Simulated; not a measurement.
# Br8PdHg2Cs2, a composed functional: a self-consistent calculation at fixed positions

Program: an electronic-structure code (development build), plane waves with its own PAW datasets. The cell is a known structure type with other elements put in, then strained and with its atoms displaced. It was generated, and needn't be a real material.

## Input

Lengths are in Å, energies in eV and positions fractional. Keys for the starting density, mixing and convergence are left out.

```yaml
crystal:
  lattice:
    - [5.887306, 3.490398, -0.091611]
    - [5.986735, -3.656446, 0.009301]
    - [3.492941, 0.089396, -9.718609]
  atoms:
    - { symbol: Br, position: [0.886861, 0.95276, 0.68767] }
    - { symbol: Br, position: [0.06938, 0.084083, 0.324883] }
    - { symbol: Pd, position: [0.002506, 0.019643, 0.997763] }
    - { symbol: Br, position: [0.325526, 0.349528, 0.49416] }
    - { symbol: Br, position: [0.6332, 0.659527, 0.504694] }
    - { symbol: Br, position: [0.897209, 0.371324, 0.882848] }
    - { symbol: Br, position: [0.636281, 0.10627, 0.127156] }
    - { symbol: Br, position: [0.117343, 0.606397, 0.128211] }
    - { symbol: Br, position: [0.371733, 0.915121, 0.868458] }
    - { symbol: Hg, position: [0.139862, 0.127165, 0.596077] }
    - { symbol: Hg, position: [0.88959, 0.876527, 0.384849] }
    - { symbol: Cs, position: [0.422666, 0.362079, 0.827839] }
    - { symbol: Cs, position: [0.597276, 0.624404, 0.155702] }
kpoints:
  mp_grid: { grid: [3, 3, 2], shift: [0.5, 0.0, 0.0] }
magnetization:
  spin_polarized: false
scf:
  occupations: { method: fermi_dirac }
  lower_state_search: "off"
hamiltonian:
  pseudopotentials: { kind: paw }
  xc: { exchange: { rpw86: 0.51, b88: 0.49 }, correlation: pbe }
basis:
  ecutwfc: 420
```

## Result

- Free energy: -68636.9777 eV per cell, -5279.7675 eV per atom (its zero depends on the PAW datasets)
- Energy extrapolated to zero smearing: -68636.9774 eV per cell
- Valence electrons: 132
- k-points at the start of the run: 10
- Spin: not polarised

Electrons near each atom are the smooth valence density's integral over a sphere (radii in Å: Br 1.40, Pd 1.40, Hg 1.40, Cs 1.40). The spheres may overlap, only waves up to 11 Å⁻¹ are summed, and the values aren't ionic charges.

| Atom | Electrons |
|---|---|
| Br 1 | 6.15 |
| Br 2 | 6.38 |
| Pd 3 | 17.53 |
| Br 4 | 6.21 |
| Br 5 | 6.02 |
| Br 6 | 6.23 |
| Br 7 | 6.21 |
| Br 8 | 6.06 |
| Br 9 | 6.21 |
| Hg 10 | 18.70 |
| Hg 11 | 18.69 |
| Cs 12 | 6.71 |
| Cs 13 | 6.71 |

Long-wave Fourier components of the smooth valence density, as its integral over the cell times exp(-iG·r), in electrons:

| h k l | d, Å | Re | Im |
|---|---|---|---|
| 0 0 1 | 9.691 | -4.54 | -1.14 |
| 0 1 0 | 6.114 | 36.4 | -4.84 |
| 1 0 0 | 5.917 | 33.2 | -1.52 |
| 1 1 1 | 5.766 | 34.3 | -3.10 |
| 0 1 1 | 5.605 | 13.8 | -0.55 |
| 1 0 1 | 5.591 | 10.3 | -0.16 |
| 1 1 0 | 5.571 | 16.9 | -2.36 |
| 0 0 2 | 4.846 | 20.8 | 1.28 |
| 0 1 -1 | 4.824 | -23.1 | -1.70 |
| 1 0 -1 | 4.641 | -19.4 | 6.66 |
| 1 1 2 | 4.507 | -9.01 | -4.60 |
| 1 1 -1 | 4.239 | -1.96 | 1.21 |
| 1 0 2 | 4.199 | 2.56 | 0.03 |
| 0 1 2 | 4.145 | 1.06 | -0.85 |

This state isn't known to be the ground state.
